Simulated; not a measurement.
# PbNiAs6, HSE06: a self-consistent calculation at fixed positions

Program: an electronic-structure code (development build), plane waves with its own PAW datasets. The cell is a known structure type with other elements put in, then strained and with its atoms displaced. It was generated, and needn't be a real material.

## Input

Lengths are in Å, energies in eV and positions fractional. Keys for the starting density, mixing and convergence are left out.

```yaml
crystal:
  lattice:
    - [3.012095, 5.293656, -0.032802]
    - [-3.197838, 5.400895, -0.093607]
    - [0.116379, -3.630218, 5.542924]
  atoms:
    - { symbol: Pb, position: [0.501379, 0.500354, 0.49029] }
    - { symbol: Ni, position: [0.998357, 0.014733, 0.002347] }
    - { symbol: As, position: [0.213418, 0.63344, 0.769255] }
    - { symbol: As, position: [0.901276, 0.242437, 0.754191] }
    - { symbol: As, position: [0.634941, 0.895489, 0.769408] }
    - { symbol: As, position: [0.765578, 0.357634, 0.23588] }
    - { symbol: As, position: [0.11426, 0.769292, 0.250797] }
    - { symbol: As, position: [0.377017, 0.118874, 0.243207] }
kpoints:
  mp_grid: { grid: [2, 2, 2], shift: [0, 0, 0] }
magnetization:
  spin_polarized: false
scf:
  occupations: { method: methfessel_paxton, width: 0.0206 }
hamiltonian:
  pseudopotentials: { kind: paw }
  xc: hse06
basis:
  ecutwfc: 420
```

## Result

The hybrid ran on the mesh above. Its free energy and density were then corrected to a 4×4×4 mesh, by adding the change that a PBE run showed between the two meshes.

- Free energy: -46882.5930 eV per cell, -5860.3241 eV per atom (its zero depends on the PAW datasets)
- Valence electrons: 122
- k-points at the start of the run: 8
- Spin: not polarised

Electrons near each atom are the smooth valence density's integral over a sphere (radii in Å: Pb 1.40, Ni 1.38, As 1.40). The spheres may overlap, only waves up to 11 Å⁻¹ are summed, and the values aren't ionic charges.

| Atom | Electrons |
|---|---|
| Pb 1 | 12.63 |
| Ni 2 | 18.49 |
| As 3 | 13.84 |
| As 4 | 13.79 |
| As 5 | 13.90 |
| As 6 | 14.04 |
| As 7 | 13.84 |
| As 8 | 13.96 |

Long-wave Fourier components of the smooth valence density, as its integral over the cell times exp(-iG·r), in electrons:

| h k l | d, Å | Re | Im |
|---|---|---|---|
| 0 0 1 | 5.499 | 10.3 | -1.10 |
| 0 1 0 | 5.130 | 10.3 | -2.91 |
| 1 1 -1 | 5.119 | 8.56 | 3.25 |
| 1 0 0 | 5.043 | 11.9 | 0.23 |
| 0 1 -1 | 4.607 | 35.9 | -0.69 |
| 1 0 -1 | 4.443 | 33.8 | -2.73 |
| 1 1 0 | 4.438 | 33.7 | 0.65 |
| 1 1 -2 | 3.302 | 18.8 | -2.38 |
| 1 0 1 | 3.260 | 14.1 | 3.52 |
| 0 1 1 | 3.244 | 13.6 | -1.29 |
| 1 2 -1 | 3.136 | -8.62 | -0.38 |
| 1 -1 0 | 3.103 | -8.32 | 0.83 |
| 2 1 -1 | 3.045 | -4.62 | -1.32 |
| 0 1 -2 | 2.859 | 7.04 | 0.54 |

This state isn't known to be the ground state.
